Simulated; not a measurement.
# BBi, a composed functional with spin-orbit coupling: a self-consistent calculation at fixed positions

Program: an electronic-structure code (development build), plane waves with its own PAW datasets. The cell is a known structure type with other elements put in, then strained and with its atoms displaced. It was generated, and needn't be a real material.

## Input

Lengths are in Å, energies in eV and positions fractional. Keys for the starting density, mixing and convergence are left out.

```yaml
crystal:
  lattice:
    - [0.001953, 2.666735, 2.677357]
    - [2.667012, 0.010922, 2.668387]
    - [2.67234, 2.663094, 0.005594]
  atoms:
    - { symbol: B, position: [0.03638, 0.991219, 0.01817] }
    - { symbol: Bi, position: [0.4569, 0.492235, 0.512534] }
kpoints:
  mp_grid: { grid: [4, 4, 4], shift: [0, 0, 0] }
magnetization:
  noncollinear: true
  spin_orbit: true
scf:
  occupations: { method: fermi_dirac }
hamiltonian:
  pseudopotentials: { kind: paw_fr }
  xc:
    exchange: pbe
    correlation: pbe
    exx: { coeff: 0.483, omega: 0.166 }
basis:
  ecutwfc: 420
```

## Result

The hybrid ran on the mesh above. Its free energy and density were then corrected to a 6×6×6 mesh, by adding the change that a PBE run showed between the two meshes.

- Free energy: -12542.0360 eV per cell, -6271.0180 eV per atom (its zero depends on the PAW datasets)
- Valence electrons: 18
- k-points at the start of the run: 36
- Spin: spinor wavefunctions, with every site's spin moment under 0.01 μB

Electrons near each atom are the smooth valence density's integral over a sphere (radii in Å: B 1.15, Bi 1.40). The spheres may overlap, only waves up to 11 Å⁻¹ are summed, and the values aren't ionic charges.

| Atom | Electrons |
|---|---|
| B 1 | 2.38 |
| Bi 2 | 12.89 |

Long-wave Fourier components of the smooth valence density, as its integral over the cell times exp(-iG·r), in electrons:

| h k l | d, Å | Re | Im |
|---|---|---|---|
| 1 1 1 | 3.086 | -6.60 | -2.35 |
| 1 0 0 | 3.083 | -6.51 | -2.50 |
| 0 0 1 | 3.077 | -6.75 | 0.48 |
| 0 1 0 | 3.069 | -6.74 | -0.32 |
| 1 1 0 | 2.670 | 7.53 | 1.96 |
| 0 1 1 | 2.669 | 7.91 | -0.27 |
| 1 0 1 | 2.659 | 7.66 | 0.94 |
| 2 1 1 | 1.889 | 3.66 | 1.75 |
| 1 0 -1 | 1.889 | 3.94 | 1.29 |
| 1 1 2 | 1.886 | 4.09 | 0.51 |
| 1 2 1 | 1.886 | 4.01 | 1.04 |
| 1 -1 0 | 1.881 | 4.03 | 0.77 |
| 0 1 -1 | 1.879 | 4.00 | 0.52 |
| 2 1 0 | 1.612 | -2.20 | -1.56 |

This state isn't known to be the ground state.
